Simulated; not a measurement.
# C4Y7Yb, PBE: a self-consistent calculation at fixed positions

Program: an electronic-structure code (development build), plane waves with its own PAW datasets. The cell is a crystal's, with a point defect. It was generated, and needn't be a real material.

## Input

Lengths are in Å, energies in eV and positions fractional. Keys for the starting density, mixing and convergence are left out.

```yaml
crystal:
  lattice:
    - [3.696628, 6.21838, 0.057673]
    - [-3.515906, 6.11404, -0.111969]
    - [0.109998, -2.081296, 6.010994]
  atoms:
    - { symbol: C, position: [0.02254, 0.97867, 0.006062] }
    - { symbol: C, position: [0.988222, 0.511878, 0.995069] }
    - { symbol: C, position: [0.479976, 0.014335, 0.992023] }
    - { symbol: C, position: [0.487771, 0.506645, 0.00334] }
    - { symbol: "Y", position: [0.125766, 0.140064, 0.776165] }
    - { symbol: "Y", position: [0.153116, 0.610538, 0.798773] }
    - { symbol: "Y", position: [0.633346, 0.135499, 0.781934] }
    - { symbol: Yb, position: [0.620906, 0.620451, 0.771727] }
    - { symbol: "Y", position: [0.367918, 0.377056, 0.201266] }
    - { symbol: "Y", position: [0.37576, 0.863079, 0.224276] }
    - { symbol: "Y", position: [0.869196, 0.383984, 0.240637] }
    - { symbol: "Y", position: [0.880857, 0.864921, 0.247255] }
kpoints:
  mp_grid: { grid: [3, 3, 3], shift: [0.0, 0.0, 0.0] }
magnetization:
  spin_polarized: false
scf:
  occupations: { method: fermi_dirac }
  lower_state_search: "off"
hamiltonian:
  pseudopotentials: { kind: paw }
  xc: pbe
basis:
  ecutwfc: 420
```

## Result

- Free energy: -41741.7738 eV per cell, -3478.4811 eV per atom (its zero depends on the PAW datasets)
- Energy extrapolated to zero smearing: -41741.5542 eV per cell
- Valence electrons: 117
- k-points at the start of the run: 14
- Spin: not polarised

Electrons near each atom are the smooth valence density's integral over a sphere (radii in Å: C 1.06, Y 1.40, Yb 1.40). The spheres may overlap, only waves up to 11 Å⁻¹ are summed, and the values aren't ionic charges.

| Atom | Electrons |
|---|---|
| C 1 | 3.65 |
| C 2 | 3.74 |
| C 3 | 3.68 |
| C 4 | 3.85 |
| Y 5 | 9.00 |
| Y 6 | 9.15 |
| Y 7 | 8.96 |
| Yb 8 | 22.11 |
| Y 9 | 9.12 |
| Y 10 | 9.04 |
| Y 11 | 8.89 |
| Y 12 | 8.92 |

Long-wave Fourier components of the smooth valence density, as its integral over the cell times exp(-iG·r), in electrons:

| h k l | d, Å | Re | Im |
|---|---|---|---|
| 1 0 0 | 6.245 | -9.97 | 6.46 |
| 0 1 0 | 6.010 | -12.3 | 8.76 |
| 0 0 1 | 5.997 | 28.3 | 12.3 |
| 1 1 0 | 5.814 | 1.99 | -12.5 |
| 1 1 -1 | 5.108 | -12.0 | -0.72 |
| 0 1 -1 | 4.779 | 2.28 | 10.2 |
| 1 0 -1 | 4.658 | 4.88 | 7.48 |
| 1 0 1 | 4.056 | -10.3 | -12.7 |
| 0 1 1 | 3.857 | -8.42 | -8.06 |
| 1 1 1 | 3.616 | 12.1 | 1.52 |
| 1 -1 0 | 3.602 | 11.9 | 0.18 |
| 2 1 0 | 3.476 | 7.19 | 8.88 |
| 2 1 -1 | 3.447 | 10.9 | -6.75 |
| 1 2 -1 | 3.411 | 10.6 | -7.10 |

This state isn't known to be the ground state.
